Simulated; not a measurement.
# La2Cu2Si2B, PBE: a self-consistent calculation at fixed positions

Program: an electronic-structure code (development build), plane waves with its own PAW datasets. The cell is a crystal's, with a point defect. It was generated, and needn't be a real material.

## Input

Lengths are in Å, energies in eV and positions fractional. Keys for the starting density, mixing and convergence are left out.

```yaml
crystal:
  lattice:
    - [4.437455, -0.018605, -0.003891]
    - [-2.234839, 3.840265, -0.003152]
    - [-0.007438, -0.011254, 8.408946]
  atoms:
    - { symbol: La, position: [0.940688, 0.959564, 0.999283] }
    - { symbol: La, position: [0.957348, 0.927537, 0.525601] }
    - { symbol: Cu, position: [0.288137, 0.639472, 0.263229] }
    - { symbol: Cu, position: [0.645278, 0.315222, 0.769612] }
    - { symbol: Si, position: [0.341347, 0.684878, 0.7293] }
    - { symbol: Si, position: [0.680359, 0.314884, 0.256115] }
    - { symbol: B, position: [0.358234, 0.620678, 0.039077] }
kpoints:
  mp_grid: { grid: [5, 5, 2], shift: [0.0, 0.5, 0.0] }
magnetization:
  spin_polarized: false
scf:
  occupations: { method: fermi_dirac, width: 0.1331 }
  lower_state_search: "off"
hamiltonian:
  pseudopotentials: { kind: paw }
  xc: pbe
basis:
  ecutwfc: 420
```

## Result

- Free energy: -27178.5574 eV per cell, -3882.6511 eV per atom (its zero depends on the PAW datasets)
- Energy extrapolated to zero smearing: -27178.4536 eV per cell
- Valence electrons: 71
- k-points at the start of the run: 26
- Spin: not polarised

Electrons near each atom are the smooth valence density's integral over a sphere (radii in Å: La 1.40, Cu 1.40, Si 1.40, B 1.15). The spheres may overlap, only waves up to 11 Å⁻¹ are summed, and the values aren't ionic charges.

| Atom | Electrons |
|---|---|
| La 1 | 8.40 |
| La 2 | 8.19 |
| Cu 3 | 18.81 |
| Cu 4 | 18.51 |
| Si 5 | 3.27 |
| Si 6 | 3.12 |
| B 7 | 2.75 |

Long-wave Fourier components of the smooth valence density, as its integral over the cell times exp(-iG·r), in electrons:

| h k l | d, Å | Re | Im |
|---|---|---|---|
| 0 0 1 | 8.409 | 2.95 | 0.82 |
| 0 0 2 | 4.205 | -22.2 | 3.42 |
| 1 -1 0 | 3.854 | -8.39 | 0.53 |
| 0 1 0 | 3.831 | -8.84 | 2.91 |
| 1 0 0 | 3.826 | -5.84 | -0.63 |
| 1 -1 -1 | 3.504 | -23.9 | -2.41 |
| 1 -1 1 | 3.503 | 24.1 | 3.17 |
| 0 1 -1 | 3.490 | -23.5 | -7.45 |
| 1 0 -1 | 3.486 | 23.2 | 7.05 |
| 0 1 1 | 3.483 | 22.4 | 2.16 |
| 1 0 1 | 3.479 | -26.8 | -2.74 |
| 1 -1 -2 | 2.841 | 21.1 | 5.69 |
| 1 -1 2 | 2.841 | 24.7 | -2.32 |
| 0 1 -2 | 2.836 | 18.2 | 8.41 |

This state isn't known to be the ground state.
